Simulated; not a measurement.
# Al2S8AsP, PBE: a self-consistent calculation at fixed positions

Program: an electronic-structure code (development build), plane waves with its own PAW datasets. The cell is a crystal's, with a point defect. It was generated, and needn't be a real material.

## Input

Lengths are in Å, energies in eV and positions fractional. Keys for the starting density, mixing and convergence are left out.

```yaml
crystal:
  lattice:
    - [5.836472, 3.1e-05, 0.001308]
    - [3.2e-05, 5.897668, 0.000359]
    - [0.00211, 0.000572, 9.416134]
  atoms:
    - { symbol: Al, position: [0.508392, 0.981274, 0.515189] }
    - { symbol: S, position: [0.192635, 0.284548, 0.124796] }
    - { symbol: S, position: [0.819067, 0.708505, 0.157715] }
    - { symbol: S, position: [0.214755, 0.755223, 0.874535] }
    - { symbol: S, position: [0.794987, 0.254229, 0.871235] }
    - { symbol: Al, position: [0.022748, 0.962365, 0.004393] }
    - { symbol: S, position: [0.744485, 0.763802, 0.642284] }
    - { symbol: S, position: [0.271617, 0.202368, 0.61224] }
    - { symbol: S, position: [0.747536, 0.220885, 0.378403] }
    - { symbol: S, position: [0.252981, 0.808213, 0.364743] }
    - { symbol: As, position: [0.967475, 0.517559, 0.981635] }
    - { symbol: P, position: [0.978686, 0.993966, 0.503718] }
kpoints:
  mp_grid: { grid: [3, 3, 2], shift: [0.5, 0.0, 0.5] }
magnetization:
  spin_polarized: false
scf:
  occupations: { method: fermi_dirac }
  lower_state_search: "off"
hamiltonian:
  pseudopotentials: { kind: paw }
  xc: pbe
basis:
  ecutwfc: 420
```

## Result

- Free energy: -13905.9497 eV per cell, -1158.8291 eV per atom (its zero depends on the PAW datasets)
- Energy extrapolated to zero smearing: -13905.9398 eV per cell
- Valence electrons: 74
- k-points at the start of the run: 9
- Spin: not polarised

Electrons near each atom are the smooth valence density's integral over a sphere (radii in Å: Al 1.40, S 1.32, As 1.40, P 1.39). The spheres may overlap, only waves up to 11 Å⁻¹ are summed, and the values aren't ionic charges.

| Atom | Electrons |
|---|---|
| Al 1 | 2.68 |
| S 2 | 5.24 |
| S 3 | 5.31 |
| S 4 | 5.42 |
| S 5 | 5.35 |
| Al 6 | 2.43 |
| S 7 | 5.24 |
| S 8 | 5.32 |
| S 9 | 5.21 |
| S 10 | 5.22 |
| As 11 | 14.53 |
| P 12 | 4.47 |

Long-wave Fourier components of the smooth valence density, as its integral over the cell times exp(-iG·r), in electrons:

| h k l | d, Å | Re | Im |
|---|---|---|---|
| 0 0 1 | 9.416 | 9.04 | 1.14 |
| 0 1 0 | 5.898 | -3.56 | 1.91 |
| 1 0 0 | 5.837 | 21.6 | 2.57 |
| 0 1 1 | 4.998 | -19.9 | 1.40 |
| 0 1 -1 | 4.998 | -19.6 | 1.76 |
| 1 0 1 | 4.962 | 15.4 | 1.11 |
| 1 0 -1 | 4.960 | 17.1 | 1.46 |
| 0 0 2 | 4.708 | 15.6 | 2.65 |
| 1 1 0 | 4.149 | -9.57 | -2.03 |
| 1 -1 0 | 4.149 | -9.98 | -5.78 |
| 1 1 1 | 3.797 | -10.5 | -1.74 |
| 1 -1 1 | 3.797 | -12.1 | -3.63 |
| 1 -1 -1 | 3.796 | -12.3 | -2.04 |
| 1 1 -1 | 3.796 | -11.2 | 0.00 |

This state isn't known to be the ground state.
